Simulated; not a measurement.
# As, PBE: a self-consistent calculation at fixed positions

Program: an electronic-structure code (development build), plane waves with its own PAW datasets. The system is an isolated atom, molecule or cluster in a periodic box.

## Input

Lengths are in Å, energies in eV and positions fractional. Keys for the starting density, mixing and convergence are left out.

```yaml
crystal:
  lattice:
    - [6.866265, 0.0, 0.0]
    - [0.0, 9.284116, 0.0]
    - [0.0, 0.0, 7.422969]
  atoms:
    - { symbol: As, position: [0.178588, 0.565496, 0.311055] }
kpoints:
  mp_grid: { grid: [1, 1, 1], shift: [0.0, 0.0, 0.0] }
magnetization:
  spin_polarized: false
scf:
  occupations: { method: fermi_dirac }
  lower_state_search: "off"
hamiltonian:
  pseudopotentials: { kind: paw }
  xc: pbe
basis:
  ecutwfc: 420
```

## Result

- Free energy: -4851.8434 eV per cell, -4851.8434 eV per atom (its zero depends on the PAW datasets)
- Energy extrapolated to zero smearing: -4851.6356 eV per cell
- Valence electrons: 15
- k-points at the start of the run: 1
- Spin: not polarised

Electrons near each atom are the smooth valence density's integral over a sphere (radii in Å: As 1.40). The spheres may overlap, only waves up to 11 Å⁻¹ are summed, and the values aren't ionic charges.

| Atom | Electrons |
|---|---|
| As 1 | 13.43 |

Long-wave Fourier components of the smooth valence density, as its integral over the cell times exp(-iG·r), in electrons:

| h k l | d, Å | Re | Im |
|---|---|---|---|
| 0 1 0 | 9.284 | -13.0 | 5.68 |
| 0 0 1 | 7.423 | -5.16 | -12.8 |
| 1 0 0 | 6.866 | 5.91 | -12.3 |
| 0 1 1 | 5.798 | 9.38 | 9.19 |
| 0 1 -1 | 5.798 | -0.37 | -13.1 |
| 1 1 0 | 5.521 | -0.48 | 13.0 |
| 1 -1 0 | 5.521 | -9.83 | 8.47 |
| 1 0 1 | 5.040 | -12.6 | -0.82 |
| 1 0 -1 | 5.040 | 8.52 | 9.36 |
| 0 2 0 | 4.642 | 8.35 | -9.01 |
| 1 1 1 | 4.430 | 11.4 | -4.11 |
| 1 1 -1 | 4.430 | -11.0 | -4.94 |
| 1 -1 1 | 4.430 | 10.8 | 5.55 |
| 1 -1 -1 | 4.430 | -3.89 | -11.5 |

This state isn't known to be the ground state.
